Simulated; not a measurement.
# Os2Si2Sc, r2SCAN: a self-consistent calculation at fixed positions

Program: an electronic-structure code (development build), plane waves with its own PAW datasets. The cell is a known structure type with other elements put in, then strained and with its atoms displaced. It was generated, and needn't be a real material.

## Input

Lengths are in Å, energies in eV and positions fractional. Keys for the starting density, mixing and convergence are left out.

```yaml
crystal:
  lattice:
    - [0.050677, 3.903806, -0.030596]
    - [3.922923, 0.050677, -0.033304]
    - [2.026181, 2.01342, -4.777946]
  atoms:
    - { symbol: Os, position: [0.728007, 0.245986, 0.537691] }
    - { symbol: Os, position: [0.287756, 0.749265, 0.458318] }
    - { symbol: Si, position: [0.385026, 0.385347, 0.207279] }
    - { symbol: Si, position: [0.675606, 0.658264, 0.693057] }
    - { symbol: Sc, position: [0.925541, 0.017103, 0.035832] }
kpoints:
  mp_grid: { grid: [5, 5, 4], shift: [0.0, 0.5, 0.5] }
magnetization:
  spin_polarized: false
scf:
  occupations: { method: methfessel_paxton, width: 0.1713 }
  lower_state_search: "off"
hamiltonian:
  pseudopotentials: { kind: paw }
  xc: r2scan
basis:
  ecutwfc: 500
```

## Result

- Free energy: -26214.7315 eV per cell, -5242.9463 eV per atom (its zero depends on the PAW datasets)
- Energy extrapolated to zero smearing: -26214.7314 eV per cell
- Valence electrons: 51
- k-points at the start of the run: 50
- Spin: not polarised

Electrons near each atom are the smooth valence density's integral over a sphere (radii in Å: Os 1.40, Si 1.40, Sc 1.40). The spheres may overlap, only waves up to 11 Å⁻¹ are summed, and the values aren't ionic charges.

| Atom | Electrons |
|---|---|
| Os 1 | 15.65 |
| Os 2 | 15.66 |
| Si 3 | 4.26 |
| Si 4 | 5.40 |
| Sc 5 | 9.65 |

Long-wave Fourier components of the smooth valence density, as its integral over the cell times exp(-iG·r), in electrons:

| h k l | d, Å | Re | Im |
|---|---|---|---|
| 0 0 1 | 4.745 | -16.5 | -2.26 |
| 0 1 1 | 3.646 | 9.66 | -2.73 |
| 1 0 1 | 3.629 | 3.07 | 1.51 |
| 0 1 0 | 3.603 | 5.32 | -0.47 |
| 1 0 0 | 3.590 | 0.37 | 3.96 |
| 1 1 1 | 2.802 | -9.33 | 1.18 |
| 1 -1 0 | 2.731 | -9.75 | 4.14 |
| 0 1 2 | 2.482 | -1.68 | -2.71 |
| 1 0 2 | 2.476 | 10.5 | 0.31 |
| 0 1 -1 | 2.443 | 2.22 | 0.26 |
| 1 0 -1 | 2.439 | 10.7 | 2.48 |
| 1 1 2 | 2.437 | 18.7 | -0.54 |
| 1 1 0 | 2.389 | 18.1 | 1.31 |
| 0 0 2 | 2.373 | 15.6 | -2.44 |

This state isn't known to be the ground state.
